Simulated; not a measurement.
# Ga2CdS4, r2SCAN: a self-consistent calculation at fixed positions

Program: an electronic-structure code (development build), plane waves with its own PAW datasets. The cell is strained, with displaced atoms. It was generated, and needn't be a real material.

## Input

Lengths are in Å, energies in eV and positions fractional. Keys for the starting density, mixing and convergence are left out.

```yaml
crystal:
  lattice:
    - [0.231311, 5.661917, 0.294121]
    - [5.541465, 0.231311, -0.059778]
    - [2.940388, 2.680924, -5.09923]
  atoms:
    - { symbol: Ga, position: [0.523322, 0.489651, 0.019367] }
    - { symbol: Ga, position: [0.768185, 0.250598, 0.473454] }
    - { symbol: Cd, position: [0.016554, 0.985753, 0.01538] }
    - { symbol: S, position: [0.43018, 0.427559, 0.707163] }
    - { symbol: S, position: [0.598085, 0.111657, 0.275246] }
    - { symbol: S, position: [0.920551, 0.889143, 0.692197] }
    - { symbol: S, position: [0.105593, 0.573773, 0.272428] }
kpoints:
  mp_grid: { grid: [4, 4, 4], shift: [0.5, 0.0, 0.0] }
magnetization:
  spin_polarized: false
scf:
  occupations: { method: gaussian, width: 0.2394 }
  lower_state_search: "off"
hamiltonian:
  pseudopotentials: { kind: paw }
  xc: r2scan
basis:
  ecutwfc: 500
```

## Result

- Free energy: -19476.2457 eV per cell, -2782.3208 eV per atom (its zero depends on the PAW datasets)
- Energy extrapolated to zero smearing: -19476.2457 eV per cell
- Valence electrons: 70
- k-points at the start of the run: 32
- Spin: not polarised

Electrons near each atom are the smooth valence density's integral over a sphere (radii in Å: Ga 1.40, Cd 1.40, S 1.32). The spheres may overlap, only waves up to 11 Å⁻¹ are summed, and the values aren't ionic charges.

| Atom | Electrons |
|---|---|
| Ga 1 | 12.09 |
| Ga 2 | 12.40 |
| Cd 3 | 18.79 |
| S 4 | 5.26 |
| S 5 | 5.50 |
| S 6 | 5.34 |
| S 7 | 5.52 |

Long-wave Fourier components of the smooth valence density, as the integral over the cell of the density times exp(-iG·r), in electrons:

| h k l | d, Å | Re | Im |
|---|---|---|---|
| 0 0 1 | 5.194 | 12.8 | -5.09 |
| 1 0 0 | 5.177 | 7.07 | 10.9 |
| 0 1 1 | 4.935 | 2.40 | 10.9 |
| 0 1 0 | 4.824 | 4.60 | -10.1 |
| 1 0 1 | 4.744 | 5.85 | -11.7 |
| 1 1 1 | 4.119 | 15.6 | -1.18 |
| 1 -1 0 | 3.786 | 14.7 | -4.33 |
| 1 1 0 | 3.318 | 34.1 | 9.15 |
| 1 -1 -1 | 3.198 | 30.3 | -15.9 |
| 1 1 2 | 3.143 | 32.2 | -15.0 |
| 1 0 -1 | 3.096 | 2.14 | -8.63 |
| 0 1 2 | 2.971 | 8.93 | -8.10 |
| 1 -1 1 | 2.938 | 30.0 | 3.68 |
| 0 1 -1 | 2.898 | 6.64 | 9.22 |

This state isn't known to be the ground state.
